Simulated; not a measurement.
# InZn2, r2SCAN: a self-consistent calculation at fixed positions

Program: an electronic-structure code (development build), plane waves with its own PAW datasets. The cell is a known structure type with other elements put in, at an estimated volume. It was generated, and needn't be a real material.

## Input

Lengths are in Å, energies in eV and positions fractional. Keys for the starting density, mixing and convergence are left out.

```yaml
crystal:
  lattice:
    - [0.0, 3.364343, 3.364343]
    - [3.364343, 0.0, 3.364343]
    - [3.364343, 3.364343, 0.0]
  atoms:
    - { symbol: In, position: [0.0, 0.0, 0.0] }
    - { symbol: Zn, position: [0.25, 0.25, 0.25] }
    - { symbol: Zn, position: [0.75, 0.75, 0.75] }
kpoints:
  mp_grid: { grid: [5, 5, 5], shift: [0.0, 0.0, 0.0] }
magnetization:
  spin_polarized: false
scf:
  occupations: { method: fermi_dirac, width: 0.012 }
  lower_state_search: "off"
hamiltonian:
  pseudopotentials: { kind: paw }
  xc: r2scan
basis:
  ecutwfc: 500
```

## Result

- Free energy: -12262.3032 eV per cell, -4087.4344 eV per atom (its zero depends on the PAW datasets)
- Energy extrapolated to zero smearing: -12262.3017 eV per cell
- Valence electrons: 37
- k-points at the start of the run: 10
- Spin: not polarised

Electrons near each atom are the smooth valence density's integral over a sphere (radii in Å: In 1.40, Zn 1.40). The spheres may overlap, only waves up to 11 Å⁻¹ are summed, and the values aren't ionic charges.

| Atom | Electrons |
|---|---|
| In 1 | 11.44 |
| Zn 2 | 10.95 |
| Zn 3 | 10.95 |

Long-wave Fourier components of the smooth valence density, as its integral over the cell times exp(-iG·r), in electrons:

| h k l | d, Å | Re | Im |
|---|---|---|---|
| 1 1 1 | 3.885 | 9.12 | 0.00 |
| 0 0 1 | 3.885 | 9.12 | 0.00 |
| 0 1 0 | 3.885 | 9.12 | 0.00 |
| 1 0 0 | 3.885 | 9.12 | 0.00 |
| 0 1 1 | 3.364 | -9.55 | 0.00 |
| 1 0 1 | 3.364 | -9.55 | 0.00 |
| 1 1 0 | 3.364 | -9.55 | 0.00 |
| 1 1 2 | 2.379 | 20.5 | 0.00 |
| 1 -1 0 | 2.379 | 20.5 | 0.00 |
| 0 1 -1 | 2.379 | 20.5 | 0.00 |
| 1 0 -1 | 2.379 | 20.5 | 0.00 |
| 1 2 1 | 2.379 | 20.5 | 0.00 |
| 2 1 1 | 2.379 | 20.5 | 0.00 |
| 0 2 1 | 2.029 | 4.80 | 0.00 |

This state isn't known to be the ground state.
